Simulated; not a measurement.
# Pd4Sb8, r2SCAN: a self-consistent calculation at fixed positions

Program: an electronic-structure code (development build), plane waves with its own PAW datasets. The cell matches entry 9012347 of the Crystallography Open Database, at 1.044 times its volume per atom.

## Input

Lengths are in Å, energies in eV and positions fractional. Keys for the starting density, mixing and convergence are left out.

```yaml
crystal:
  lattice:
    - [6.55668534, 0.0, 0.0]
    - [0.0, 6.55668534, 0.0]
    - [0.0, 0.0, 6.55668534]
  atoms:
    - { symbol: Pd, position: [0.0, 0.0, 0.0] }
    - { symbol: Pd, position: [0.5, 0.0, 0.5] }
    - { symbol: Pd, position: [0.5, 0.5, 0.0] }
    - { symbol: Pd, position: [0.0, 0.5, 0.5] }
    - { symbol: Sb, position: [0.3733, 0.3733, 0.3733] }
    - { symbol: Sb, position: [0.1267, 0.6267, 0.8733] }
    - { symbol: Sb, position: [0.8733, 0.1267, 0.6267] }
    - { symbol: Sb, position: [0.6267, 0.8733, 0.1267] }
    - { symbol: Sb, position: [0.6267, 0.6267, 0.6267] }
    - { symbol: Sb, position: [0.8733, 0.3733, 0.1267] }
    - { symbol: Sb, position: [0.1267, 0.8733, 0.3733] }
    - { symbol: Sb, position: [0.3733, 0.1267, 0.8733] }
kpoints:
  mp_grid: { grid: [3, 3, 3], shift: [0.0, 0.0, 0.0] }
magnetization:
  spin_polarized: false
scf:
  occupations: { method: fermi_dirac }
  lower_state_search: "off"
hamiltonian:
  pseudopotentials: { kind: paw }
  xc: r2scan
basis:
  ecutwfc: 500
```

## Result

- Free energy: -79940.0231 eV per cell, -6661.6686 eV per atom (its zero depends on the PAW datasets)
- Energy extrapolated to zero smearing: -79939.9319 eV per cell
- Valence electrons: 192
- k-points at the start of the run: 4
- Spin: not polarised

Electrons near each atom are the smooth valence density's integral over a sphere (radii in Å: Pd 1.40, Sb 1.40). The spheres may overlap, only waves up to 11 Å⁻¹ are summed, and the values aren't ionic charges.

| Atom | Electrons |
|---|---|
| Pd 1 | 17.43 |
| Pd 2 | 17.43 |
| Pd 3 | 17.43 |
| Pd 4 | 17.43 |
| Sb 5 | 13.09 |
| Sb 6 | 13.09 |
| Sb 7 | 13.09 |
| Sb 8 | 13.09 |
| Sb 9 | 13.09 |
| Sb 10 | 13.09 |
| Sb 11 | 13.09 |
| Sb 12 | 13.09 |

Long-wave Fourier components of the smooth valence density, as its integral over the cell times exp(-iG·r), in electrons:

| h k l | d, Å | Re | Im |
|---|---|---|---|
| 1 1 1 | 3.785 | 25.6 | 0.00 |
| 1 1 -1 | 3.785 | 25.6 | 0.00 |
| 1 -1 1 | 3.785 | 25.6 | 0.00 |
| 1 -1 -1 | 3.785 | 25.6 | 0.00 |
| 0 0 2 | 3.278 | 48.3 | 0.00 |
| 0 2 0 | 3.278 | 48.3 | 0.00 |
| 2 0 0 | 3.278 | 48.3 | 0.00 |
| 0 2 1 | 2.932 | 49.5 | 0.00 |
| 0 2 -1 | 2.932 | -49.5 | 0.00 |
| 1 0 2 | 2.932 | 49.5 | 0.00 |
| 1 0 -2 | 2.932 | -49.5 | 0.00 |
| 2 1 0 | 2.932 | 49.5 | 0.00 |
| 2 -1 0 | 2.932 | -49.5 | 0.00 |
| 1 1 2 | 2.677 | -32.0 | 0.00 |

This state isn't known to be the ground state.
